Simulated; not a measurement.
# Sn2Nb6, PBE: a self-consistent calculation at fixed positions

Program: an electronic-structure code (development build), plane waves with its own PAW datasets. The cell matches entry 1538263 of the Crystallography Open Database, at 1.013 times its volume per atom.

## Input

Lengths are in Å, energies in eV and positions fractional. Keys for the starting density, mixing and convergence are left out.

```yaml
crystal:
  lattice:
    - [5.29624065, 0.0, 0.0]
    - [0.0, 5.29624065, 0.0]
    - [0.0, 0.0, 5.29624065]
  atoms:
    - { symbol: Sn, position: [0.0, 0.0, 0.0] }
    - { symbol: Sn, position: [0.5, 0.5, 0.5] }
    - { symbol: Nb, position: [0.25, 0.0, 0.5] }
    - { symbol: Nb, position: [0.5, 0.75, 0.0] }
    - { symbol: Nb, position: [0.75, 0.0, 0.5] }
    - { symbol: Nb, position: [0.5, 0.25, 0.0] }
    - { symbol: Nb, position: [0.0, 0.5, 0.75] }
    - { symbol: Nb, position: [0.0, 0.5, 0.25] }
kpoints:
  mp_grid: { grid: [4, 4, 4], shift: [0.0, 0.0, 0.0] }
magnetization:
  spin_polarized: false
scf:
  occupations: { method: fermi_dirac }
hamiltonian:
  pseudopotentials: { kind: paw }
  xc: pbe
basis:
  ecutwfc: 420
```

## Result

- Free energy: -39363.7019 eV per cell, -4920.4627 eV per atom (its zero depends on the PAW datasets)
- Energy extrapolated to zero smearing: -39363.5451 eV per cell
- Valence electrons: 106
- k-points at the start of the run: 10
- Spin: not polarised

Electrons near each atom are the smooth valence density's integral over a sphere (radii in Å: Sn 1.40, Nb 1.40). The spheres may overlap, only waves up to 11 Å⁻¹ are summed, and the values aren't ionic charges.

| Atom | Electrons |
|---|---|
| Sn 1 | 12.60 |
| Sn 2 | 12.60 |
| Nb 3 | 11.44 |
| Nb 4 | 11.44 |
| Nb 5 | 11.44 |
| Nb 6 | 11.44 |
| Nb 7 | 11.44 |
| Nb 8 | 11.44 |

Long-wave Fourier components of the smooth valence density, as its integral over the cell times exp(-iG·r), in electrons:

| h k l | d, Å | Re | Im |
|---|---|---|---|
| 0 1 1 | 3.745 | 2.46 | 0.00 |
| 0 1 -1 | 3.745 | 2.46 | 0.00 |
| 1 0 1 | 3.745 | 2.46 | 0.00 |
| 1 0 -1 | 3.745 | 2.46 | 0.00 |
| 1 1 0 | 3.745 | 2.46 | 0.00 |
| 1 -1 0 | 3.745 | 2.46 | 0.00 |
| 0 0 2 | 2.648 | 26.2 | 0.00 |
| 0 2 0 | 2.648 | 26.2 | 0.00 |
| 2 0 0 | 2.648 | 26.2 | 0.00 |
| 0 1 2 | 2.369 | 19.7 | 0.00 |
| 0 1 -2 | 2.369 | 19.7 | 0.00 |
| 0 2 1 | 2.369 | -19.7 | 0.00 |
| 0 2 -1 | 2.369 | -19.7 | 0.00 |
| 1 0 2 | 2.369 | -19.7 | 0.00 |

This state isn't known to be the ground state.
